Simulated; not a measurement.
# Au2Sn2Ca2Pd6Ta2, r2SCAN: a self-consistent calculation at fixed positions

Program: an electronic-structure code (development build), plane waves with its own PAW datasets. The cell is a stack of two films. It was generated, and needn't be a real material.

## Input

Lengths are in Å, energies in eV and positions fractional. Keys for the starting density, mixing and convergence are left out.

```yaml
crystal:
  lattice:
    - [4.186672, -0.002652, 0.002801]
    - [2.090268, 4.833171, -0.005805]
    - [0.008339, -0.018539, 12.441892]
  atoms:
    - { symbol: Au, position: [0.035464, 0.933192, 0.399009] }
    - { symbol: Au, position: [0.22737, 0.524893, 0.184949] }
    - { symbol: Sn, position: [0.60498, 0.752151, 0.111834] }
    - { symbol: Sn, position: [0.42652, 0.106807, 0.292277] }
    - { symbol: Ca, position: [0.860562, 0.180959, 0.092978] }
    - { symbol: Ca, position: [0.720947, 0.498143, 0.389211] }
    - { symbol: Pd, position: [0.056615, 0.372867, 0.595663] }
    - { symbol: Pd, position: [0.861003, 0.795684, 0.839618] }
    - { symbol: Pd, position: [0.482357, 0.571741, 0.701534] }
    - { symbol: Pd, position: [0.271186, 0.972137, 0.953957] }
    - { symbol: Ta, position: [0.757458, 0.996407, 0.653215] }
    - { symbol: Ta, position: [0.587807, 0.372795, 0.883949] }
    - { symbol: Pd, position: [0.354865, 0.791876, 0.539768] }
    - { symbol: Pd, position: [0.166112, 0.193893, 0.771834] }
kpoints:
  mp_grid: { grid: [5, 4, 2], shift: [0.0, 0.5, 0.5] }
magnetization:
  spin_polarized: false
scf:
  occupations: { method: fermi_dirac }
  lower_state_search: "off"
hamiltonian:
  pseudopotentials: { kind: paw }
  xc: r2scan
basis:
  ecutwfc: 500
```

## Result

- Free energy: -103847.3886 eV per cell, -7417.6706 eV per atom (its zero depends on the PAW datasets)
- Energy extrapolated to zero smearing: -103847.2557 eV per cell
- Valence electrons: 220
- k-points at the start of the run: 20
- Spin: not polarised

Electrons near each atom are the smooth valence density's integral over a sphere (radii in Å: Au 1.40, Sn 1.40, Ca 1.40, Pd 1.40, Ta 1.40). The spheres may overlap, only waves up to 11 Å⁻¹ are summed, and the values aren't ionic charges.

| Atom | Electrons |
|---|---|
| Au 1 | 18.43 |
| Au 2 | 18.27 |
| Sn 3 | 12.78 |
| Sn 4 | 12.67 |
| Ca 5 | 8.95 |
| Ca 6 | 8.72 |
| Pd 7 | 17.53 |
| Pd 8 | 17.45 |
| Pd 9 | 17.75 |
| Pd 10 | 17.68 |
| Ta 11 | 11.05 |
| Ta 12 | 11.09 |
| Pd 13 | 18.12 |
| Pd 14 | 17.74 |

Long-wave Fourier components of the smooth valence density, as its integral over the cell times exp(-iG·r), in electrons:

| h k l | d, Å | Re | Im |
|---|---|---|---|
| 0 0 1 | 12.442 | -6.10 | 25.6 |
| 0 0 2 | 6.221 | -14.8 | -5.18 |
| 0 1 0 | 4.835 | 10.3 | 12.4 |
| 0 1 -1 | 4.511 | 0.30 | -2.49 |
| 0 1 1 | 4.502 | 8.71 | -4.75 |
| 0 0 3 | 4.147 | -7.81 | 0.03 |
| 1 0 0 | 3.844 | 0.31 | -22.9 |
| 1 1 0 | 3.840 | 7.33 | -21.1 |
| 0 1 -2 | 3.823 | 17.6 | -14.0 |
| 0 1 2 | 3.812 | 18.2 | 45.5 |
| 1 0 1 | 3.675 | -12.6 | 9.66 |
| 1 0 -1 | 3.670 | -5.18 | 2.67 |
| 1 1 1 | 3.669 | 3.99 | 3.97 |
| 1 1 -1 | 3.669 | -22.1 | 7.22 |

This state isn't known to be the ground state.
